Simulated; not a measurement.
# Ga2N2O2Pd, PBEsol +U with spin-orbit coupling: a self-consistent calculation at fixed positions

Program: an electronic-structure code (development build), plane waves with its own PAW datasets. The cell is a known structure type with other elements put in, then strained and with its atoms displaced. It was generated, and needn't be a real material.

## Input

Lengths are in Å, energies in eV and positions fractional. Keys for the starting density, mixing and convergence are left out.

```yaml
crystal:
  lattice:
    - [-0.020244, 3.613586, 0.021136]
    - [3.621163, -0.020244, 0.033459]
    - [1.743698, 1.760815, -6.153484]
  atoms:
    - { symbol: Ga, position: [0.772145, 0.289418, 0.50356] }
    - { symbol: Ga, position: [0.286471, 0.748554, 0.493366] }
    - { symbol: "N", position: [0.376594, 0.35601, 0.26706] }
    - { symbol: "N", position: [0.623236, 0.670795, 0.742826] }
    - { symbol: O, position: [0.512324, 0.054338, 0.007946] }
    - { symbol: O, position: [0.01378, 0.506592, 0.987375] }
    - { symbol: Pd, position: [0.018904, 0.016721, 0.007861], spin: 1, spin_axis: [0.26285, 0.26543, -0.92761] }
kpoints:
  mp_grid: { grid: [5, 5, 3], shift: [0.5, 0.0, 0.0] }
magnetization:
  noncollinear: true
  spin_orbit: true
scf:
  occupations: { method: cold, width: 0.0562 }
hamiltonian:
  pseudopotentials: { kind: paw_fr }
  xc: pbesol
  hubbard:
    projectors: all-electron-ortho-atomic
    sites: [{ species: Pd, l: d, u_eff: 0.69 }]
basis:
  ecutwfc: 420
```

## Result

- Free energy: -16261.7287 eV per cell, -2323.1041 eV per atom (its zero depends on the PAW datasets)
- Energy extrapolated to zero smearing: -16261.7291 eV per cell
- Valence electrons: 66
- k-points at the start of the run: 75
- Spin: spinor wavefunctions
- Total spin moment of the cell: about (-0.1, 0.1, -0.6) μB

Electrons near each atom are the smooth valence density's integral over a sphere (radii in Å: Ga 1.40, N 1.02, O 0.95, Pd 1.40). The spheres may overlap, only waves up to 11 Å⁻¹ are summed, and the values aren't ionic charges. The spin moments are the program's own, under a smooth weight round each atom that overlaps its neighbours', so an atom can show some of a neighbour's spin and they needn't add up to the total.

| Atom | Electrons | Spin moment (x, y, z), μB |
|---|---|---|
| Ga 1 | 12.12 | 0.00, 0.00, -0.01 |
| Ga 2 | 12.15 | 0.00, 0.00, -0.01 |
| N 3 | 4.44 | -0.01, 0.01, -0.05 |
| N 4 | 4.39 | -0.01, 0.01, -0.05 |
| O 5 | 5.72 | -0.02, 0.01, -0.06 |
| O 6 | 5.72 | -0.03, 0.04, -0.32 |
| Pd 7 | 18.70 | -0.02, 0.03, -0.20 |

Eigenvalues of the Hubbard occupation matrices (spin and orbital together):

- Pd 7 4d: 0.53 0.53 0.83 0.86 0.88 0.91 0.92 0.94 0.94 0.98

Long-wave Fourier components of the smooth valence density, as its integral over the cell times exp(-iG·r), in electrons:

| h k l | d, Å | Re | Im |
|---|---|---|---|
| 0 0 1 | 6.180 | 3.13 | -0.82 |
| 0 1 0 | 3.492 | 5.81 | -2.07 |
| 1 0 0 | 3.479 | 6.44 | -1.38 |
| 0 1 1 | 3.457 | 9.44 | -3.58 |
| 1 0 1 | 3.457 | 8.00 | -1.44 |
| 0 0 2 | 3.090 | 32.0 | -0.13 |
| 0 1 -1 | 2.745 | 17.4 | -1.78 |
| 1 0 -1 | 2.732 | 16.4 | -1.40 |
| 1 0 2 | 2.701 | 15.5 | -1.59 |
| 0 1 2 | 2.695 | 10.7 | -4.56 |
| 1 -1 0 | 2.572 | -8.34 | 0.54 |
| 1 1 1 | 2.543 | -7.83 | 3.30 |
| 1 -1 1 | 2.379 | 16.1 | -2.43 |
| 1 -1 -1 | 2.371 | 18.1 | -1.38 |

This state isn't known to be the ground state.
